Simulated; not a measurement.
# TmPb3, r2SCAN: a self-consistent calculation at fixed positions

Program: an electronic-structure code (development build), plane waves with its own PAW datasets. The cell is disordered. It was generated, and needn't be a real material.

## Input

Lengths are in Å, energies in eV and positions fractional. Keys for the starting density, mixing and convergence are left out.

```yaml
crystal:
  lattice:
    - [5.229461, -0.190439, -0.103113]
    - [0.355527, 4.919152, -0.792506]
    - [0.084588, 0.062723, 4.616532]
  atoms:
    - { symbol: Tm, position: [0.209403, 0.888641, 0.860643] }
    - { symbol: Pb, position: [0.728633, 0.329607, 0.935942] }
    - { symbol: Pb, position: [0.721026, 0.838633, 0.365422] }
    - { symbol: Pb, position: [0.365265, 0.326617, 0.434418] }
kpoints:
  mp_grid: { grid: [4, 4, 4], shift: [0.0, 0.5, 0.0] }
magnetization:
  spin_polarized: false
scf:
  occupations: { method: fermi_dirac }
  lower_state_search: standard
hamiltonian:
  pseudopotentials: { kind: paw }
  xc: r2scan
basis:
  ecutwfc: 500
```

## Result

- Free energy: -48685.4651 eV per cell, -12171.3663 eV per atom (its zero depends on the PAW datasets)
- Energy extrapolated to zero smearing: -48685.3044 eV per cell
- Valence electrons: 65
- k-points at the start of the run: 32
- Spin: not polarised

Electrons near each atom are the smooth valence density's integral over a sphere (radii in Å: Tm 1.40, Pb 1.40). The spheres may overlap, only waves up to 11 Å⁻¹ are summed, and the values aren't ionic charges.

| Atom | Electrons |
|---|---|
| Tm 1 | 20.81 |
| Pb 2 | 12.13 |
| Pb 3 | 12.11 |
| Pb 4 | 12.17 |

Long-wave Fourier components of the smooth valence density, as its integral over the cell times exp(-iG·r), in electrons:

| h k l | d, Å | Re | Im |
|---|---|---|---|
| 1 0 0 | 5.230 | -5.87 | -5.47 |
| 0 1 0 | 4.940 | 10.4 | 2.57 |
| 0 0 1 | 4.570 | 5.23 | 6.67 |
| 1 1 0 | 3.662 | 11.0 | -1.62 |
| 0 1 -1 | 3.625 | 8.25 | -4.51 |
| 1 -1 0 | 3.524 | 0.59 | -16.8 |
| 1 0 1 | 3.447 | 20.9 | 3.90 |
| 1 0 -1 | 3.435 | -5.07 | -8.59 |
| 0 1 1 | 3.137 | 1.96 | 8.59 |
| 1 1 -1 | 3.015 | 8.89 | -35.7 |
| 1 -1 1 | 2.944 | -4.34 | -29.1 |
| 1 1 1 | 2.723 | 31.8 | 2.36 |
| 1 -1 -1 | 2.659 | -32.2 | -0.52 |
| 2 0 0 | 2.615 | -25.5 | -4.61 |

This state isn't known to be the ground state.
